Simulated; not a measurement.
# Si4Ta4Rh4, PBE: a self-consistent calculation at fixed positions

Program: an electronic-structure code (development build), plane waves with its own PAW datasets. The cell is disordered. It was generated, and needn't be a real material.

## Input

Lengths are in Å, energies in eV and positions fractional. Keys for the starting density, mixing and convergence are left out.

```yaml
crystal:
  lattice:
    - [6.432243, -0.562659, 0.98499]
    - [-0.457326, 5.063186, -0.226274]
    - [-0.228018, -0.384294, 6.123112]
  atoms:
    - { symbol: Si, position: [0.532255, 0.242226, 0.99497] }
    - { symbol: Si, position: [0.570625, 0.986645, 0.691623] }
    - { symbol: Si, position: [0.371645, 0.599208, 0.726006] }
    - { symbol: Si, position: [0.902865, 0.084833, 0.59629] }
    - { symbol: Ta, position: [0.639357, 0.823821, 0.090639] }
    - { symbol: Ta, position: [0.90922, 0.454862, 0.902637] }
    - { symbol: Ta, position: [0.049168, 0.885159, 0.235252] }
    - { symbol: Ta, position: [0.702413, 0.556284, 0.471167] }
    - { symbol: Rh, position: [0.160155, 0.064501, 0.831714] }
    - { symbol: Rh, position: [0.367764, 0.15277, 0.459365] }
    - { symbol: Rh, position: [0.105193, 0.495499, 0.487671] }
    - { symbol: Rh, position: [0.265988, 0.488819, 0.091583] }
kpoints:
  mp_grid: { grid: [3, 4, 3], shift: [0.5, 0.5, 0.5] }
magnetization:
  spin_polarized: false
scf:
  occupations: { method: fermi_dirac }
  lower_state_search: "off"
hamiltonian:
  pseudopotentials: { kind: paw }
  xc: pbe
basis:
  ecutwfc: 420
```

## Result

- Free energy: -67882.0122 eV per cell, -5656.8344 eV per atom (its zero depends on the PAW datasets)
- Energy extrapolated to zero smearing: -67881.8673 eV per cell
- Valence electrons: 136
- k-points at the start of the run: 18
- Spin: not polarised

Electrons near each atom are the smooth valence density's integral over a sphere (radii in Å: Si 1.40, Ta 1.40, Rh 1.40). The spheres may overlap, only waves up to 11 Å⁻¹ are summed, and the values aren't ionic charges.

| Atom | Electrons |
|---|---|
| Si 1 | 3.94 |
| Si 2 | 4.24 |
| Si 3 | 3.91 |
| Si 4 | 4.07 |
| Ta 5 | 11.15 |
| Ta 6 | 11.25 |
| Ta 7 | 11.26 |
| Ta 8 | 11.14 |
| Rh 9 | 16.44 |
| Rh 10 | 16.43 |
| Rh 11 | 16.58 |
| Rh 12 | 16.68 |

Long-wave Fourier components of the smooth valence density, as the integral over the cell of the density times exp(-iG·r), in electrons:

| h k l | d, Å | Re | Im |
|---|---|---|---|
| 1 0 0 | 6.390 | 12.5 | -25.6 |
| 0 0 1 | 6.074 | -2.22 | -4.92 |
| 0 1 0 | 4.987 | -11.3 | -4.68 |
| 1 0 1 | 4.647 | 1.89 | 7.03 |
| 1 -1 0 | 4.304 | 9.86 | -5.04 |
| 1 0 -1 | 4.192 | 3.55 | -4.02 |
| 0 1 -1 | 4.023 | -8.54 | 2.10 |
| 1 -1 1 | 3.772 | 9.24 | 12.9 |
| 0 1 1 | 3.705 | 15.6 | 13.6 |
| 1 1 0 | 3.642 | -24.0 | -0.81 |
| 1 -1 -1 | 3.299 | 0.67 | 19.5 |
| 2 0 0 | 3.195 | -9.95 | -15.1 |
| 1 1 -1 | 3.127 | -7.57 | -2.17 |
| 1 1 1 | 3.120 | 31.2 | -1.13 |

This state isn't known to be the ground state.
